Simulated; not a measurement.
# Lu2Br2F2, r2SCANh: a self-consistent calculation at fixed positions

Program: an electronic-structure code (development build), plane waves with its own PAW datasets. The cell is a known structure type with other elements put in, then strained and with its atoms displaced. It was generated, and needn't be a real material.

## Input

Lengths are in Å, energies in eV and positions fractional. Keys for the starting density, mixing and convergence are left out.

```yaml
crystal:
  lattice:
    - [3.872777, 0.00041, -0.001087]
    - [0.00041, 3.872598, 0.000263]
    - [-0.002413, 0.000584, 8.596075]
  atoms:
    - { symbol: Lu, position: [0.75511, 0.748045, 0.369138] }
    - { symbol: Lu, position: [0.2755, 0.255351, 0.625343] }
    - { symbol: Br, position: [0.242721, 0.244548, 0.178828] }
    - { symbol: Br, position: [0.751398, 0.747427, 0.834945] }
    - { symbol: F, position: [0.748351, 0.261349, 0.499797] }
    - { symbol: F, position: [0.289053, 0.761951, 0.509817] }
kpoints:
  mp_grid: { grid: [3, 3, 1], shift: [0, 0, 0] }
magnetization:
  spin_polarized: false
scf:
  occupations: { method: fermi_dirac }
hamiltonian:
  pseudopotentials: { kind: paw }
  xc: r2scanh
basis:
  ecutwfc: 500
```

## Result

The hybrid ran on the mesh above. Its free energy and density were then corrected to a 5×5×2 mesh, by adding the change that an r2SCAN run showed between the two meshes.

- Free energy: -36694.6724 eV per cell, -6115.7787 eV per atom (its zero depends on the PAW datasets)
- Valence electrons: 78
- k-points at the start of the run: 5
- Spin: not polarised

Electrons near each atom are the smooth valence density's integral over a sphere (radii in Å: Lu 1.40, Br 1.40, F 0.96). The spheres may overlap, only waves up to 11 Å⁻¹ are summed, and the values aren't ionic charges.

| Atom | Electrons |
|---|---|
| Lu 1 | 22.94 |
| Lu 2 | 22.99 |
| Br 3 | 6.07 |
| Br 4 | 6.04 |
| F 5 | 6.86 |
| F 6 | 6.86 |

Long-wave Fourier components of the smooth valence density, as its integral over the cell times exp(-iG·r), in electrons:

| h k l | d, Å | Re | Im |
|---|---|---|---|
| 0 0 1 | 8.596 | -40.0 | -0.40 |
| 0 0 2 | 4.298 | 5.71 | -0.32 |
| 1 0 0 | 3.873 | -3.79 | 0.43 |
| 0 1 0 | 3.873 | -0.81 | 0.04 |
| 1 0 -1 | 3.532 | -17.3 | 3.19 |
| 0 1 1 | 3.531 | 20.6 | 0.35 |
| 0 1 -1 | 3.531 | -19.4 | 1.17 |
| 1 0 1 | 3.530 | 23.8 | -2.35 |
| 1 0 -2 | 2.878 | 36.7 | -3.90 |
| 0 1 2 | 2.877 | -37.0 | -0.65 |
| 0 1 -2 | 2.877 | 37.0 | -1.04 |
| 1 0 2 | 2.876 | -39.5 | 2.69 |
| 0 0 3 | 2.865 | 9.11 | 2.92 |
| 1 1 0 | 2.739 | -27.1 | 1.33 |

This state isn't known to be the ground state.
